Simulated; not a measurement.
# Y2Si4Pt4, r2SCAN: a self-consistent calculation at fixed positions

Program: an electronic-structure code (development build), plane waves with its own PAW datasets. The cell is a slab in vacuum. It was generated, and needn't be a real material.

## Input

Lengths are in Å, energies in eV and positions fractional. Keys for the starting density, mixing and convergence are left out.

```yaml
crystal:
  lattice:
    - [5.618698, 0.0, 0.0]
    - [1.634247, -3.685989, 0.0]
    - [0.0, 0.0, 16.748362]
  atoms:
    - { symbol: "Y", position: [0.263932, 0.835318, 0.202981] }
    - { symbol: "Y", position: [0.569676, 0.680102, 0.431555] }
    - { symbol: Si, position: [0.328208, 0.329758, 0.057363] }
    - { symbol: Si, position: [0.630043, 0.17173, 0.291371] }
    - { symbol: Si, position: [0.902069, 0.528807, 0.117252] }
    - { symbol: Si, position: [0.209203, 0.384476, 0.346596] }
    - { symbol: Pt, position: [0.696352, 0.161273, 0.142397] }
    - { symbol: Pt, position: [0.974163, 0.994056, 0.375964] }
    - { symbol: Pt, position: [0.540548, 0.713757, 0.020354] }
    - { symbol: Pt, position: [0.825512, 0.560596, 0.256868] }
kpoints:
  mp_grid: { grid: [4, 5, 1], shift: [0.5, 0.0, 0.0] }
magnetization:
  spin_polarized: false
scf:
  occupations: { method: gaussian, width: 0.0274 }
  lower_state_search: "off"
hamiltonian:
  pseudopotentials: { kind: paw }
  xc: r2scan
basis:
  ecutwfc: 500
```

## Result

- Free energy: -60428.5475 eV per cell, -6042.8547 eV per atom (its zero depends on the PAW datasets)
- Energy extrapolated to zero smearing: -60428.5471 eV per cell
- Valence electrons: 110
- k-points at the start of the run: 10
- Spin: not polarised

Electrons near each atom are the smooth valence density's integral over a sphere (radii in Å: Y 1.40, Si 1.40, Pt 1.40). The spheres may overlap, only waves up to 11 Å⁻¹ are summed, and the values aren't ionic charges.

| Atom | Electrons |
|---|---|
| Y 1 | 8.87 |
| Y 2 | 8.77 |
| Si 3 | 3.70 |
| Si 4 | 4.26 |
| Si 5 | 4.07 |
| Si 6 | 3.79 |
| Pt 7 | 17.45 |
| Pt 8 | 17.33 |
| Pt 9 | 17.05 |
| Pt 10 | 17.49 |

Long-wave Fourier components of the smooth valence density, as its integral over the cell times exp(-iG·r), in electrons:

| h k l | d, Å | Re | Im |
|---|---|---|---|
| 0 0 1 | 16.748 | 12.0 | -71.6 |
| 0 0 2 | 8.374 | -6.96 | -0.92 |
| 0 0 3 | 5.583 | 8.69 | -14.8 |
| 1 0 0 | 5.136 | -5.80 | 27.5 |
| 1 0 1 | 4.911 | -1.42 | -2.76 |
| 1 0 -1 | 4.911 | -41.3 | 12.1 |
| 1 0 2 | 4.378 | -16.1 | 10.5 |
| 1 0 -2 | 4.378 | -26.6 | -22.1 |
| 0 0 4 | 4.187 | -1.56 | 5.34 |
| 1 1 0 | 3.816 | 12.8 | -15.6 |
| 1 0 3 | 3.780 | 3.69 | 4.43 |
| 1 0 -3 | 3.780 | 0.24 | -10.1 |
| 1 1 1 | 3.720 | -8.07 | -11.9 |
| 1 1 -1 | 3.720 | 0.64 | 4.91 |

This state isn't known to be the ground state.
